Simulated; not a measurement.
# ReO5MgSr2, r2SCAN: a self-consistent calculation at fixed positions

Program: an electronic-structure code (development build), plane waves with its own PAW datasets. The cell is a crystal's, with a point defect. It was generated, and needn't be a real material.

## Input

Lengths are in Å, energies in eV and positions fractional. Keys for the starting density, mixing and convergence are left out.

```yaml
crystal:
  lattice:
    - [0.017232, 5.685128, 0.028015]
    - [5.718865, 0.017232, 0.03031]
    - [2.846494, 2.831257, -3.90744]
  atoms:
    - { symbol: Re, position: [0.995637, 0.995341, 0.034774] }
    - { symbol: O, position: [0.225412, 0.748633, 0.024638] }
    - { symbol: O, position: [0.726247, 0.743181, 0.013066] }
    - { symbol: O, position: [0.767689, 0.234835, 0.960078] }
    - { symbol: Mg, position: [0.497638, 0.540136, 0.980353] }
    - { symbol: O, position: [0.254245, 0.254101, 0.517528] }
    - { symbol: O, position: [0.796394, 0.788987, 0.468365] }
    - { symbol: Sr, position: [0.729943, 0.234637, 0.512] }
    - { symbol: Sr, position: [0.281844, 0.787729, 0.482299] }
kpoints:
  mp_grid: { grid: [4, 4, 5], shift: [0.0, 0.0, 0.0] }
magnetization:
  spin_polarized: false
scf:
  occupations: { method: fermi_dirac }
  lower_state_search: "off"
hamiltonian:
  pseudopotentials: { kind: paw }
  xc: r2scan
total_charge: 1
basis:
  ecutwfc: 500
```

## Result

- Free energy: -22777.5448 eV per cell, -2530.8383 eV per atom (its zero depends on the PAW datasets)
- Energy extrapolated to zero smearing: -22777.4751 eV per cell
- Valence electrons: 74
- k-points at the start of the run: 42
- Spin: not polarised

Electrons near each atom are the smooth valence density's integral over a sphere (radii in Å: Re 1.40, O 0.95, Mg 1.40, Sr 1.40). The spheres may overlap, only waves up to 11 Å⁻¹ are summed, and the values aren't ionic charges.

| Atom | Electrons |
|---|---|
| Re 1 | 14.42 |
| O 2 | 5.73 |
| O 3 | 5.65 |
| O 4 | 5.68 |
| Mg 5 | 9.72 |
| O 6 | 5.65 |
| O 7 | 5.89 |
| Sr 8 | 7.97 |
| Sr 9 | 7.96 |

Long-wave Fourier components of the smooth valence density, as its integral over the cell times exp(-iG·r), in electrons:

| h k l | d, Å | Re | Im |
|---|---|---|---|
| 0 1 0 | 4.651 | 6.73 | 7.38 |
| 1 0 0 | 4.631 | 2.61 | 5.33 |
| 0 1 1 | 4.603 | 4.99 | 4.89 |
| 1 0 1 | 4.587 | 2.71 | 2.29 |
| 1 1 1 | 4.044 | 20.9 | -3.53 |
| 1 -1 0 | 4.020 | 10.9 | 2.30 |
| 0 0 1 | 3.936 | 10.8 | -1.85 |
| 0 2 1 | 2.859 | 18.0 | -8.20 |
| 2 0 1 | 2.842 | 18.0 | -4.86 |
| 1 1 0 | 2.841 | 18.5 | 0.07 |
| 1 -1 1 | 2.813 | 9.44 | 1.20 |
| 1 -1 -1 | 2.812 | 10.5 | 4.80 |
| 1 1 2 | 2.800 | 17.4 | -0.43 |
| 1 2 1 | 2.445 | 0.46 | -2.10 |

This state isn't known to be the ground state.
